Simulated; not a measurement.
# Ba4S7SeZn4, r2SCAN: a self-consistent calculation at fixed positions

Program: an electronic-structure code (development build), plane waves with its own PAW datasets. The cell is a crystal's, with a point defect. It was generated, and needn't be a real material.

## Input

Lengths are in Å, energies in eV and positions fractional. Keys for the starting density, mixing and convergence are left out.

```yaml
crystal:
  lattice:
    - [4.035872, 0.020224, -0.008031]
    - [0.034082, 6.558796, -0.088182]
    - [-0.026221, -0.170846, 13.07293]
  atoms:
    - { symbol: Ba, position: [0.249411, 0.103842, 0.144616] }
    - { symbol: Ba, position: [0.76237, 0.395845, 0.640141] }
    - { symbol: Ba, position: [0.755267, 0.900964, 0.845811] }
    - { symbol: Ba, position: [0.240948, 0.612968, 0.356376] }
    - { symbol: S, position: [0.248685, 0.228725, 0.464694] }
    - { symbol: S, position: [0.739542, 0.270119, 0.972423] }
    - { symbol: S, position: [0.762526, 0.780312, 0.528844] }
    - { symbol: S, position: [0.265465, 0.727168, 0.028437] }
    - { symbol: S, position: [0.248772, 0.657384, 0.749213] }
    - { symbol: S, position: [0.760083, 0.834361, 0.249723] }
    - { symbol: S, position: [0.746252, 0.353755, 0.251216] }
    - { symbol: Se, position: [0.265178, 0.151112, 0.753244] }
    - { symbol: Zn, position: [0.246409, 0.911008, 0.607791] }
    - { symbol: Zn, position: [0.752365, 0.594105, 0.105233] }
    - { symbol: Zn, position: [0.744517, 0.090364, 0.389652] }
    - { symbol: Zn, position: [0.249338, 0.41142, 0.889274] }
kpoints:
  mp_grid: { grid: [5, 3, 2], shift: [0.0, 0.5, 0.5] }
magnetization:
  spin_polarized: false
scf:
  occupations: { method: gaussian, width: 0.0768 }
  lower_state_search: "off"
hamiltonian:
  pseudopotentials: { kind: paw }
  xc: r2scan
basis:
  ecutwfc: 500
```

## Result

- Free energy: -49001.6131 eV per cell, -3062.6008 eV per atom (its zero depends on the PAW datasets)
- Energy extrapolated to zero smearing: -49001.6131 eV per cell
- Valence electrons: 146
- k-points at the start of the run: 15
- Spin: not polarised

Electrons near each atom are the smooth valence density's integral over a sphere (radii in Å: Ba 1.40, S 1.32, Se 1.40, Zn 1.40). The spheres may overlap, only waves up to 11 Å⁻¹ are summed, and the values aren't ionic charges.

| Atom | Electrons |
|---|---|
| Ba 1 | 7.46 |
| Ba 2 | 7.47 |
| Ba 3 | 7.53 |
| Ba 4 | 7.50 |
| S 5 | 5.42 |
| S 6 | 5.40 |
| S 7 | 5.42 |
| S 8 | 5.41 |
| S 9 | 5.55 |
| S 10 | 5.55 |
| S 11 | 5.52 |
| Se 12 | 15.42 |
| Zn 13 | 11.26 |
| Zn 14 | 11.20 |
| Zn 15 | 11.20 |
| Zn 16 | 11.21 |

Long-wave Fourier components of the smooth valence density, as its integral over the cell times exp(-iG·r), in electrons:

| h k l | d, Å | Re | Im |
|---|---|---|---|
| 0 0 1 | 13.069 | -0.27 | 9.95 |
| 0 1 0 | 6.557 | 6.01 | -6.95 |
| 0 0 2 | 6.535 | -10.1 | 0.85 |
| 0 1 -1 | 5.924 | -24.4 | -6.26 |
| 0 1 1 | 5.799 | -8.81 | 5.67 |
| 0 1 -2 | 4.691 | -19.6 | 6.93 |
| 0 1 2 | 4.568 | 7.72 | 7.23 |
| 0 0 3 | 4.356 | -0.50 | -10.4 |
| 1 0 0 | 4.036 | -0.36 | -8.88 |
| 1 0 -1 | 3.860 | -30.1 | 0.50 |
| 1 0 1 | 3.852 | 27.9 | -1.05 |
| 0 1 -3 | 3.674 | 4.57 | 6.57 |
| 0 1 3 | 3.585 | -8.12 | -5.21 |
| 1 1 0 | 3.453 | -7.88 | -3.42 |

This state isn't known to be the ground state.
